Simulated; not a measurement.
# OsCl2, a composed functional: a self-consistent calculation at fixed positions

Program: an electronic-structure code (development build), plane waves with its own PAW datasets. The cell is a known structure type with other elements put in, then strained and with its atoms displaced. It was generated, and needn't be a real material.

## Input

Lengths are in Å, energies in eV and positions fractional. Keys for the starting density, mixing and convergence are left out.

```yaml
crystal:
  lattice:
    - [3.678309, -0.031114, 0.025825]
    - [-1.8661, 3.141174, 0.031077]
    - [0.060082, -2.0009, 5.897419]
  atoms:
    - { symbol: Os, position: [0.085065, 0.980073, 0.976342] }
    - { symbol: Cl, position: [0.28578, 0.566052, 0.692996] }
    - { symbol: Cl, position: [0.77893, 0.54317, 0.327895] }
kpoints:
  mp_grid: { grid: [6, 6, 3], shift: [0.0, 0.5, 0.5] }
magnetization:
  spin_polarized: false
scf:
  occupations: { method: fermi_dirac }
  lower_state_search: "off"
hamiltonian:
  pseudopotentials: { kind: paw }
  xc:
    exchange: { pbe: { weight: 1.0, kappa: 0.591, mu: 0.2099 } }
    correlation: pbesol
basis:
  ecutwfc: 420
```

## Result

- Free energy: -13529.6366 eV per cell, -4509.8789 eV per atom (its zero depends on the PAW datasets)
- Energy extrapolated to zero smearing: -13529.5446 eV per cell
- Valence electrons: 30
- k-points at the start of the run: 54
- Spin: not polarised

Electrons near each atom are the smooth valence density's integral over a sphere (radii in Å: Os 1.40, Cl 1.28). The spheres may overlap, only waves up to 11 Å⁻¹ are summed, and the values aren't ionic charges.

| Atom | Electrons |
|---|---|
| Os 1 | 14.22 |
| Cl 2 | 6.13 |
| Cl 3 | 6.06 |

Long-wave Fourier components of the smooth valence density, as its integral over the cell times exp(-iG·r), in electrons:

| h k l | d, Å | Re | Im |
|---|---|---|---|
| 0 0 1 | 5.925 | 8.61 | 2.26 |
| 1 -1 0 | 3.144 | 6.98 | -5.86 |
| 1 0 0 | 3.112 | 7.82 | -4.67 |
| 0 1 -1 | 3.062 | 12.3 | -1.16 |
| 1 -1 1 | 3.004 | 1.72 | -4.89 |
| 0 1 0 | 2.974 | 2.50 | 3.45 |
| 0 0 2 | 2.962 | 4.06 | 3.37 |
| 1 0 -1 | 2.941 | 0.83 | -4.83 |
| 1 0 1 | 2.600 | 11.9 | -4.21 |
| 1 -1 -1 | 2.596 | 10.2 | -4.57 |
| 0 1 -2 | 2.522 | 10.3 | -1.91 |
| 0 1 1 | 2.380 | 8.01 | 1.33 |
| 1 -1 2 | 2.374 | 9.88 | -2.39 |
| 1 0 -2 | 2.325 | 7.71 | -5.19 |

This state isn't known to be the ground state.
